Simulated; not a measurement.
# Li2Mg2F8, r2SCAN: a self-consistent calculation at fixed positions

Program: an electronic-structure code (development build), plane waves with its own PAW datasets. The cell is a known structure type with other elements put in, then strained and with its atoms displaced. It was generated, and needn't be a real material.

## Input

Lengths are in Å, energies in eV and positions fractional. Keys for the starting density, mixing and convergence are left out.

```yaml
crystal:
  lattice:
    - [3.767835, -0.025914, 0.051761]
    - [1.929457, -6.469754, -0.102629]
    - [-0.073051, -0.103208, -5.396334]
  atoms:
    - { symbol: Li, position: [0.826234, 0.295833, 0.457288] }
    - { symbol: Li, position: [0.170703, 0.703633, 0.954482] }
    - { symbol: Mg, position: [0.467343, 0.175407, 0.982877] }
    - { symbol: Mg, position: [0.581766, 0.827827, 0.52926] }
    - { symbol: F, position: [0.296826, 0.404834, 0.190677] }
    - { symbol: F, position: [0.719359, 0.589398, 0.690212] }
    - { symbol: F, position: [0.365161, 0.313953, 0.72998] }
    - { symbol: F, position: [0.659741, 0.657719, 0.240651] }
    - { symbol: F, position: [0.48139, 0.073562, 0.301797] }
    - { symbol: F, position: [0.581786, 0.9546, 0.800811] }
    - { symbol: F, position: [0.890815, 0.163556, 0.975474] }
    - { symbol: F, position: [0.076703, 0.820062, 0.510592] }
kpoints:
  mp_grid: { grid: [5, 3, 4], shift: [0.0, 0.0, 0.0] }
magnetization:
  spin_polarized: false
scf:
  occupations: { method: fermi_dirac, width: 0.0611 }
  lower_state_search: "off"
hamiltonian:
  pseudopotentials: { kind: paw }
  xc: r2scan
basis:
  ecutwfc: 500
```

## Result

- Free energy: -10746.4320 eV per cell, -895.5360 eV per atom (its zero depends on the PAW datasets)
- Energy extrapolated to zero smearing: -10746.3351 eV per cell
- Valence electrons: 82
- k-points at the start of the run: 31
- Spin: not polarised

Electrons near each atom are the smooth valence density's integral over a sphere (radii in Å: Li 1.40, Mg 1.40, F 0.96). The spheres may overlap, only waves up to 11 Å⁻¹ are summed, and the values aren't ionic charges.

| Atom | Electrons |
|---|---|
| Li 1 | 2.34 |
| Li 2 | 2.32 |
| Mg 3 | 13.27 |
| Mg 4 | 11.55 |
| F 5 | 6.61 |
| F 6 | 6.68 |
| F 7 | 6.74 |
| F 8 | 6.60 |
| F 9 | 6.74 |
| F 10 | 6.85 |
| F 11 | 6.81 |
| F 12 | 6.74 |

Long-wave Fourier components of the smooth valence density, as its integral over the cell times exp(-iG·r), in electrons:

| h k l | d, Å | Re | Im |
|---|---|---|---|
| 0 1 0 | 6.453 | 8.03 | -1.65 |
| 0 0 1 | 5.392 | -0.47 | 4.02 |
| 0 1 1 | 4.220 | -0.19 | -18.3 |
| 0 1 -1 | 4.060 | 1.63 | -24.1 |
| 1 1 0 | 3.630 | -18.5 | 7.00 |
| 1 0 0 | 3.601 | -23.6 | 6.25 |
| 0 2 0 | 3.226 | -11.2 | -2.91 |
| 1 0 -1 | 3.048 | 3.27 | -3.43 |
| 1 1 -1 | 3.033 | 2.70 | 10.4 |
| 1 1 1 | 2.990 | 2.23 | 8.01 |
| 1 0 1 | 2.944 | -5.47 | -4.34 |
| 1 2 0 | 2.855 | 10.4 | 3.85 |
| 0 2 1 | 2.818 | -4.61 | -18.6 |
| 1 -1 0 | 2.813 | 3.85 | -1.22 |

This state isn't known to be the ground state.
